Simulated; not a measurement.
# Ga4Au4Ca4, a composed functional: a self-consistent calculation at fixed positions

Program: an electronic-structure code (development build), plane waves with its own PAW datasets. The cell is strained, with displaced atoms. It was generated, and needn't be a real material.

## Input

Lengths are in Å, energies in eV and positions fractional. Keys for the starting density, mixing and convergence are left out.

```yaml
crystal:
  lattice:
    - [7.26583, 0.023793, 0.001188]
    - [0.014841, 4.493946, -2.2e-05]
    - [0.001262, -3.7e-05, 7.677254]
  atoms:
    - { symbol: Ga, position: [0.137375, 0.269061, 0.053367] }
    - { symbol: Ga, position: [0.320813, 0.780912, 0.594066] }
    - { symbol: Ga, position: [0.684648, 0.262184, 0.414636] }
    - { symbol: Ga, position: [0.774403, 0.76125, 0.927682] }
    - { symbol: Au, position: [0.300063, 0.266371, 0.406543] }
    - { symbol: Au, position: [0.19163, 0.738539, 0.901134] }
    - { symbol: Au, position: [0.777645, 0.254882, 0.087244] }
    - { symbol: Au, position: [0.701193, 0.74613, 0.586591] }
    - { symbol: Ca, position: [0.994139, 0.232887, 0.699829] }
    - { symbol: Ca, position: [0.482406, 0.760317, 0.22326] }
    - { symbol: Ca, position: [0.527689, 0.274242, 0.788124] }
    - { symbol: Ca, position: [0.971345, 0.773224, 0.271675] }
kpoints:
  mp_grid: { grid: [3, 4, 3], shift: [0.5, 0.5, 0.5] }
magnetization:
  spin_polarized: false
scf:
  occupations: { method: gaussian, width: 0.0421 }
  lower_state_search: "off"
hamiltonian:
  pseudopotentials: { kind: paw }
  xc: { exchange: r2scan, correlation: pbe }
basis:
  ecutwfc: 500
```

## Result

- Free energy: -75099.8449 eV per cell, -6258.3204 eV per atom (its zero depends on the PAW datasets)
- Energy extrapolated to zero smearing: -75099.8447 eV per cell
- Valence electrons: 168
- k-points at the start of the run: 18
- Spin: not polarised

Electrons near each atom are the smooth valence density's integral over a sphere (radii in Å: Ga 1.40, Au 1.40, Ca 1.40). The spheres may overlap, only waves up to 11 Å⁻¹ are summed, and the values aren't ionic charges.

| Atom | Electrons |
|---|---|
| Ga 1 | 12.15 |
| Ga 2 | 12.11 |
| Ga 3 | 12.18 |
| Ga 4 | 12.17 |
| Au 5 | 17.91 |
| Au 6 | 18.01 |
| Au 7 | 18.11 |
| Au 8 | 18.02 |
| Ca 9 | 8.45 |
| Ca 10 | 8.49 |
| Ca 11 | 8.52 |
| Ca 12 | 8.47 |

Long-wave Fourier components of the smooth valence density, as its integral over the cell times exp(-iG·r), in electrons:

| h k l | d, Å | Re | Im |
|---|---|---|---|
| 0 0 1 | 7.677 | 1.11 | 1.84 |
| 1 0 0 | 7.266 | -1.70 | 6.34 |
| 1 0 1 | 5.278 | 28.1 | 2.37 |
| 1 0 -1 | 5.276 | 22.5 | 2.25 |
| 0 1 0 | 4.494 | -1.55 | -0.02 |
| 0 1 -1 | 3.878 | 21.6 | -1.01 |
| 0 1 1 | 3.878 | -25.0 | 0.53 |
| 0 0 2 | 3.839 | 21.7 | 1.31 |
| 1 1 0 | 3.833 | 2.90 | -2.17 |
| 1 -1 0 | 3.811 | -0.62 | 3.53 |
| 2 0 0 | 3.633 | -44.5 | -8.81 |
| 1 1 1 | 3.430 | 13.5 | 3.14 |
| 1 1 -1 | 3.429 | 7.86 | 0.50 |
| 1 -1 1 | 3.414 | -13.7 | 3.56 |

This state isn't known to be the ground state.
